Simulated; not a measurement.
# Ru4Hf4, PBE: a self-consistent calculation at fixed positions

Program: an electronic-structure code (development build), plane waves with its own PAW datasets. The cell is disordered. It was generated, and needn't be a real material.

## Input

Lengths are in Å, energies in eV and positions fractional. Keys for the starting density, mixing and convergence are left out.

```yaml
crystal:
  lattice:
    - [5.270561, 0.128684, 0.093565]
    - [-0.787252, 4.934823, -0.706608]
    - [1.073112, 0.345178, 5.590561]
  atoms:
    - { symbol: Ru, position: [0.339566, 0.086222, 0.106653] }
    - { symbol: Ru, position: [0.677641, 0.511231, 0.516983] }
    - { symbol: Ru, position: [0.829474, 0.166779, 0.185089] }
    - { symbol: Ru, position: [0.323965, 0.645835, 0.856779] }
    - { symbol: Hf, position: [0.975506, 0.255304, 0.721872] }
    - { symbol: Hf, position: [0.437204, 0.012298, 0.536646] }
    - { symbol: Hf, position: [0.183897, 0.550732, 0.31809] }
    - { symbol: Hf, position: [0.738876, 0.641433, 0.065787] }
kpoints:
  mp_grid: { grid: [4, 4, 3], shift: [0.0, 0.5, 0.0] }
magnetization:
  spin_polarized: false
scf:
  occupations: { method: fermi_dirac }
  lower_state_search: "off"
hamiltonian:
  pseudopotentials: { kind: paw }
  xc: pbe
basis:
  ecutwfc: 420
```

## Result

- Free energy: -86398.7373 eV per cell, -10799.8422 eV per atom (its zero depends on the PAW datasets)
- Energy extrapolated to zero smearing: -86398.6032 eV per cell
- Valence electrons: 168
- k-points at the start of the run: 24
- Spin: not polarised

Electrons near each atom are the smooth valence density's integral over a sphere (radii in Å: Ru 1.40, Hf 1.40). The spheres may overlap, only waves up to 11 Å⁻¹ are summed, and the values aren't ionic charges.

| Atom | Electrons |
|---|---|
| Ru 1 | 15.19 |
| Ru 2 | 15.49 |
| Ru 3 | 15.51 |
| Ru 4 | 15.43 |
| Hf 5 | 24.21 |
| Hf 6 | 24.26 |
| Hf 7 | 24.32 |
| Hf 8 | 24.18 |

Long-wave Fourier components of the smooth valence density, as its integral over the cell times exp(-iG·r), in electrons:

| h k l | d, Å | Re | Im |
|---|---|---|---|
| 0 0 1 | 5.561 | -3.68 | -11.2 |
| 1 0 0 | 5.124 | -3.68 | -2.82 |
| 0 1 0 | 4.984 | -17.0 | -6.58 |
| 1 0 1 | 4.199 | 9.97 | 15.0 |
| 0 1 -1 | 3.873 | -17.3 | 5.03 |
| 1 -1 0 | 3.799 | -24.1 | 12.5 |
| 0 1 1 | 3.569 | 5.71 | 20.1 |
| 1 -1 1 | 3.492 | 12.9 | 0.23 |
| 1 0 -1 | 3.447 | 8.33 | 9.37 |
| 1 1 0 | 3.383 | -15.4 | -31.0 |
| 1 1 1 | 2.989 | 30.4 | 6.17 |
| 1 -1 -1 | 2.872 | 34.5 | -0.42 |
| 1 1 -1 | 2.800 | -20.9 | -11.7 |
| 0 0 2 | 2.780 | 2.24 | -21.0 |

This state isn't known to be the ground state.
